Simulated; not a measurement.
# CaMg2Sb2, r2SCAN: a self-consistent calculation at fixed positions

Program: an electronic-structure code (development build), plane waves with its own PAW datasets. The cell is strained, with displaced atoms. It was generated, and needn't be a real material.

## Input

Lengths are in Å, energies in eV and positions fractional. Keys for the starting density, mixing and convergence are left out.

```yaml
crystal:
  lattice:
    - [4.617147, -0.038637, -0.017187]
    - [-2.342034, 4.126488, -0.094531]
    - [-0.027956, -0.193693, 7.607055]
  atoms:
    - { symbol: Ca, position: [0.042695, 0.000921, 0.011239] }
    - { symbol: Mg, position: [0.338482, 0.661588, 0.627924] }
    - { symbol: Mg, position: [0.695537, 0.351191, 0.364608] }
    - { symbol: Sb, position: [0.323698, 0.63446, 0.249635] }
    - { symbol: Sb, position: [0.644817, 0.318594, 0.768851] }
kpoints:
  mp_grid: { grid: [5, 5, 3], shift: [0.5, 0.5, 0.5] }
magnetization:
  spin_polarized: false
scf:
  occupations: { method: fermi_dirac, width: 0.1213 }
  lower_state_search: "off"
hamiltonian:
  pseudopotentials: { kind: paw }
  xc: r2scan
basis:
  ecutwfc: 500
```

## Result

- Free energy: -18676.9199 eV per cell, -3735.3840 eV per atom (its zero depends on the PAW datasets)
- Energy extrapolated to zero smearing: -18676.9197 eV per cell
- Valence electrons: 60
- k-points at the start of the run: 38
- Spin: not polarised

Electrons near each atom are the smooth valence density's integral over a sphere (radii in Å: Ca 1.40, Mg 1.40, Sb 1.40). The spheres may overlap, only waves up to 11 Å⁻¹ are summed, and the values aren't ionic charges.

| Atom | Electrons |
|---|---|
| Ca 1 | 8.36 |
| Mg 2 | 8.84 |
| Mg 3 | 8.87 |
| Sb 4 | 13.33 |
| Sb 5 | 13.26 |

Long-wave Fourier components of the smooth valence density, as the integral over the cell of the density times exp(-iG·r), in electrons:

| h k l | d, Å | Re | Im |
|---|---|---|---|
| 0 0 1 | 7.600 | -2.06 | -0.97 |
| 0 1 0 | 4.103 | -14.1 | -1.50 |
| 1 -1 0 | 4.053 | -10.6 | -0.80 |
| 1 0 0 | 3.995 | -11.9 | -2.28 |
| 0 0 2 | 3.800 | -15.8 | 1.47 |
| 0 1 -1 | 3.689 | 3.78 | -4.28 |
| 1 -1 1 | 3.603 | 19.6 | -3.82 |
| 1 0 -1 | 3.583 | 17.1 | 2.09 |
| 1 -1 -1 | 3.550 | 1.87 | -2.74 |
| 0 1 1 | 3.536 | 19.0 | 1.05 |
| 1 0 1 | 3.491 | 2.56 | -4.01 |
| 0 1 -2 | 2.861 | 1.93 | 3.65 |
| 1 0 -2 | 2.798 | 28.1 | -0.35 |
| 1 -1 2 | 2.797 | 25.8 | -3.76 |

This state isn't known to be the ground state.
